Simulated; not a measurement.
# Be8Fe4, a composed functional: a self-consistent calculation at fixed positions

Program: an electronic-structure code (development build), plane waves with its own PAW datasets. The cell is a slab in vacuum. It was generated, and needn't be a real material.

## Input

Lengths are in Å, energies in eV and positions fractional. Keys for the starting density, mixing and convergence are left out.

```yaml
crystal:
  lattice:
    - [7.022505, 0.0, 0.0]
    - [-0.046131, -4.372598, 0.0]
    - [0.0, 0.0, 12.600154]
  atoms:
    - { symbol: Be, position: [0.210152, 0.502085, 0.099358] }
    - { symbol: Be, position: [0.735576, 0.505221, 0.174018] }
    - { symbol: Be, position: [0.229087, 0.736693, 0.266388] }
    - { symbol: Be, position: [0.707239, 0.005465, 0.189983] }
    - { symbol: Be, position: [0.233818, 0.995118, 0.104661] }
    - { symbol: Be, position: [0.745987, 0.710688, 0.046176] }
    - { symbol: Be, position: [0.970647, 0.730874, 0.146099] }
    - { symbol: Be, position: [0.486979, 0.779194, 0.134213] }
    - { symbol: Fe, position: [0.028039, 0.233548, 0.24359] }
    - { symbol: Fe, position: [0.532176, 0.24592, 0.027654] }
    - { symbol: Fe, position: [0.413439, 0.272709, 0.245177] }
    - { symbol: Fe, position: [0.920613, 0.288537, 0.05019] }
kpoints:
  mp_grid: { grid: [3, 4, 1], shift: [0.5, 0.0, 0.0] }
magnetization:
  spin_polarized: false
scf:
  occupations: { method: fermi_dirac }
  lower_state_search: "off"
hamiltonian:
  pseudopotentials: { kind: paw }
  xc: { exchange: { slater: 0.82, rpw86: 0.18 }, correlation: lda }
basis:
  ecutwfc: 420
```

## Result

- Free energy: -18467.7089 eV per cell, -1538.9757 eV per atom (its zero depends on the PAW datasets)
- Energy extrapolated to zero smearing: -18467.3281 eV per cell
- Valence electrons: 80
- k-points at the start of the run: 7
- Spin: not polarised

Electrons near each atom are the smooth valence density's integral over a sphere (radii in Å: Be 1.31, Fe 1.40). The spheres may overlap, only waves up to 11 Å⁻¹ are summed, and the values aren't ionic charges.

| Atom | Electrons |
|---|---|
| Be 1 | 2.05 |
| Be 2 | 2.36 |
| Be 3 | 1.63 |
| Be 4 | 2.04 |
| Be 5 | 2.02 |
| Be 6 | 2.15 |
| Be 7 | 2.33 |
| Be 8 | 2.16 |
| Fe 9 | 15.41 |
| Fe 10 | 15.26 |
| Fe 11 | 15.35 |
| Fe 12 | 15.59 |

Long-wave Fourier components of the smooth valence density, as its integral over the cell times exp(-iG·r), in electrons:

| h k l | d, Å | Re | Im |
|---|---|---|---|
| 0 0 1 | 12.600 | 39.9 | -49.8 |
| 1 0 0 | 7.022 | 0.57 | 0.01 |
| 0 0 2 | 6.300 | -5.58 | -24.8 |
| 1 0 1 | 6.134 | -9.00 | 6.32 |
| 1 0 -1 | 6.134 | 5.78 | 13.1 |
| 1 0 2 | 4.689 | 0.17 | 14.4 |
| 1 0 -2 | 4.689 | -9.37 | 20.2 |
| 0 1 0 | 4.373 | -3.82 | -48.6 |
| 0 0 3 | 4.200 | 12.3 | 6.45 |
| 0 1 1 | 4.131 | -32.6 | -22.3 |
| 0 1 -1 | 4.131 | 26.5 | -25.3 |
| 1 -1 0 | 3.729 | -0.44 | -1.02 |
| 1 1 0 | 3.694 | -1.26 | -1.02 |
| 1 0 3 | 3.604 | 9.76 | 4.52 |

This state isn't known to be the ground state.
